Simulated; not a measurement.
# Co4As12, r2SCAN: a self-consistent calculation at fixed positions

Program: an electronic-structure code (development build), plane waves with its own PAW datasets. The cell matches entry 9016286 of the Crystallography Open Database, at 1.002 times its volume per atom.

## Input

Lengths are in Å, energies in eV and positions fractional. Keys for the starting density, mixing and convergence are left out.

```yaml
crystal:
  lattice:
    - [-4.105885, 4.105885, 4.105885]
    - [4.105885, -4.105885, 4.105885]
    - [4.105885, 4.105885, -4.105885]
  atoms:
    - { symbol: Co, position: [0.5, 0.5, 0.5] }
    - { symbol: Co, position: [0.0, 0.0, 0.5] }
    - { symbol: Co, position: [0.5, 0.0, 0.0] }
    - { symbol: Co, position: [0.0, 0.5, 0.0] }
    - { symbol: As, position: [0.4956, 0.1514, 0.3442] }
    - { symbol: As, position: [0.8072, 0.1514, 0.6558] }
    - { symbol: As, position: [0.5044, 0.8486, 0.6558] }
    - { symbol: As, position: [0.1928, 0.8486, 0.3442] }
    - { symbol: As, position: [0.3442, 0.4956, 0.1514] }
    - { symbol: As, position: [0.6558, 0.8072, 0.1514] }
    - { symbol: As, position: [0.6558, 0.5044, 0.8486] }
    - { symbol: As, position: [0.3442, 0.1928, 0.8486] }
    - { symbol: As, position: [0.1514, 0.3442, 0.4956] }
    - { symbol: As, position: [0.1514, 0.6558, 0.8072] }
    - { symbol: As, position: [0.8486, 0.6558, 0.5044] }
    - { symbol: As, position: [0.8486, 0.3442, 0.1928] }
kpoints:
  mp_grid: { grid: [3, 3, 3], shift: [0.5, 0.5, 0.5] }
magnetization:
  spin_polarized: false
scf:
  occupations: { method: gaussian, width: 0.1272 }
  lower_state_search: "off"
hamiltonian:
  pseudopotentials: { kind: paw }
  xc: r2scan
basis:
  ecutwfc: 500
```

## Result

- Free energy: -78905.6888 eV per cell, -4931.6055 eV per atom (its zero depends on the PAW datasets)
- Energy extrapolated to zero smearing: -78905.6888 eV per cell
- Valence electrons: 248
- k-points at the start of the run: 4
- Spin: not polarised

Electrons near each atom are the smooth valence density's integral over a sphere (radii in Å: Co 1.39, As 1.40). The spheres may overlap, only waves up to 11 Å⁻¹ are summed, and the values aren't ionic charges.

| Atom | Electrons |
|---|---|
| Co 1 | 17.30 |
| Co 2 | 17.30 |
| Co 3 | 17.30 |
| Co 4 | 17.30 |
| As 5 | 14.20 |
| As 6 | 14.20 |
| As 7 | 14.20 |
| As 8 | 14.20 |
| As 9 | 14.20 |
| As 10 | 14.20 |
| As 11 | 14.20 |
| As 12 | 14.20 |
| As 13 | 14.20 |
| As 14 | 14.20 |
| As 15 | 14.20 |
| As 16 | 14.20 |

Long-wave Fourier components of the smooth valence density, as its integral over the cell times exp(-iG·r), in electrons:

| h k l | d, Å | Re | Im |
|---|---|---|---|
| 0 0 1 | 5.807 | -15.9 | 0.00 |
| 0 1 0 | 5.807 | -15.9 | 0.00 |
| 0 1 -1 | 5.807 | -15.9 | 0.00 |
| 1 0 0 | 5.807 | -15.9 | 0.00 |
| 1 0 -1 | 5.807 | -15.9 | 0.00 |
| 1 -1 0 | 5.807 | -15.9 | 0.00 |
| 1 1 -1 | 4.106 | -43.6 | 0.00 |
| 1 -1 1 | 4.106 | -43.6 | 0.00 |
| 1 -1 -1 | 4.106 | -43.6 | 0.00 |
| 0 1 1 | 3.352 | -15.6 | 0.00 |
| 0 1 -2 | 3.352 | -15.6 | 0.00 |
| 0 2 -1 | 3.352 | -15.6 | 0.00 |
| 1 0 1 | 3.352 | -15.6 | 0.00 |
| 1 0 -2 | 3.352 | -15.6 | 0.00 |

This state isn't known to be the ground state.
